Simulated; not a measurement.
# Pt5Tl4Sn2, PBE: a self-consistent calculation at fixed positions

Program: an electronic-structure code (development build), plane waves with its own PAW datasets. The cell is a crystal's, with a point defect. It was generated, and needn't be a real material.

## Input

Lengths are in Å, energies in eV and positions fractional. Keys for the starting density, mixing and convergence are left out.

```yaml
crystal:
  lattice:
    - [0.03092, 3.673378, 0.000202]
    - [11.084772, -1.743795, -0.02712]
    - [0.518419, 0.003806, -7.1358]
  atoms:
    - { symbol: Pt, position: [0.066785, 0.175929, 0.992776] }
    - { symbol: Tl, position: [0.525213, 0.01593, 0.734549] }
    - { symbol: Tl, position: [0.47744, 0.98851, 0.239373] }
    - { symbol: Tl, position: [0.292427, 0.671105, 0.807089] }
    - { symbol: Tl, position: [0.651169, 0.334144, 0.200351] }
    - { symbol: Sn, position: [0.161847, 0.291655, 0.727993] }
    - { symbol: Sn, position: [0.823506, 0.699325, 0.272032] }
    - { symbol: Pt, position: [0.070812, 0.175688, 0.450765] }
    - { symbol: Pt, position: [0.913257, 0.807626, 0.519314] }
    - { symbol: Pt, position: [0.713998, 0.423618, 0.704459] }
    - { symbol: Pt, position: [0.305197, 0.582193, 0.293942] }
kpoints:
  mp_grid: { grid: [5, 2, 3], shift: [0.0, 0.0, 0.0] }
magnetization:
  spin_polarized: false
scf:
  occupations: { method: fermi_dirac }
  lower_state_search: "off"
hamiltonian:
  pseudopotentials: { kind: paw }
  xc: pbe
basis:
  ecutwfc: 420
```

## Result

- Free energy: -120433.1044 eV per cell, -10948.4640 eV per atom (its zero depends on the PAW datasets)
- Energy extrapolated to zero smearing: -120433.0230 eV per cell
- Valence electrons: 170
- k-points at the start of the run: 16
- Spin: not polarised

Electrons near each atom are the smooth valence density's integral over a sphere (radii in Å: Pt 1.40, Tl 1.40, Sn 1.40). The spheres may overlap, only waves up to 11 Å⁻¹ are summed, and the values aren't ionic charges.

| Atom | Electrons |
|---|---|
| Pt 1 | 17.11 |
| Tl 2 | 11.17 |
| Tl 3 | 11.18 |
| Tl 4 | 11.15 |
| Tl 5 | 11.18 |
| Sn 6 | 13.18 |
| Sn 7 | 13.29 |
| Pt 8 | 16.89 |
| Pt 9 | 17.06 |
| Pt 10 | 17.13 |
| Pt 11 | 17.33 |

Long-wave Fourier components of the smooth valence density, as its integral over the cell times exp(-iG·r), in electrons:

| h k l | d, Å | Re | Im |
|---|---|---|---|
| 0 1 0 | 11.068 | -3.90 | -14.6 |
| 0 0 1 | 7.135 | -20.9 | -2.49 |
| 0 1 1 | 6.212 | 15.4 | -15.3 |
| 0 1 -1 | 5.802 | -16.1 | -14.3 |
| 0 2 0 | 5.534 | -22.8 | -16.5 |
| 0 2 1 | 4.540 | -15.1 | -9.26 |
| 0 2 -1 | 4.222 | 24.4 | -9.95 |
| 0 3 0 | 3.689 | 8.97 | -1.69 |
| 1 0 0 | 3.633 | 12.4 | -4.32 |
| 1 -1 0 | 3.614 | 11.8 | 6.50 |
| 0 0 2 | 3.567 | -32.7 | 3.29 |
| 0 1 2 | 3.472 | 18.3 | -8.33 |
| 0 3 1 | 3.382 | 30.9 | 5.07 |
| 0 1 -2 | 3.323 | 36.3 | -8.46 |

This state isn't known to be the ground state.
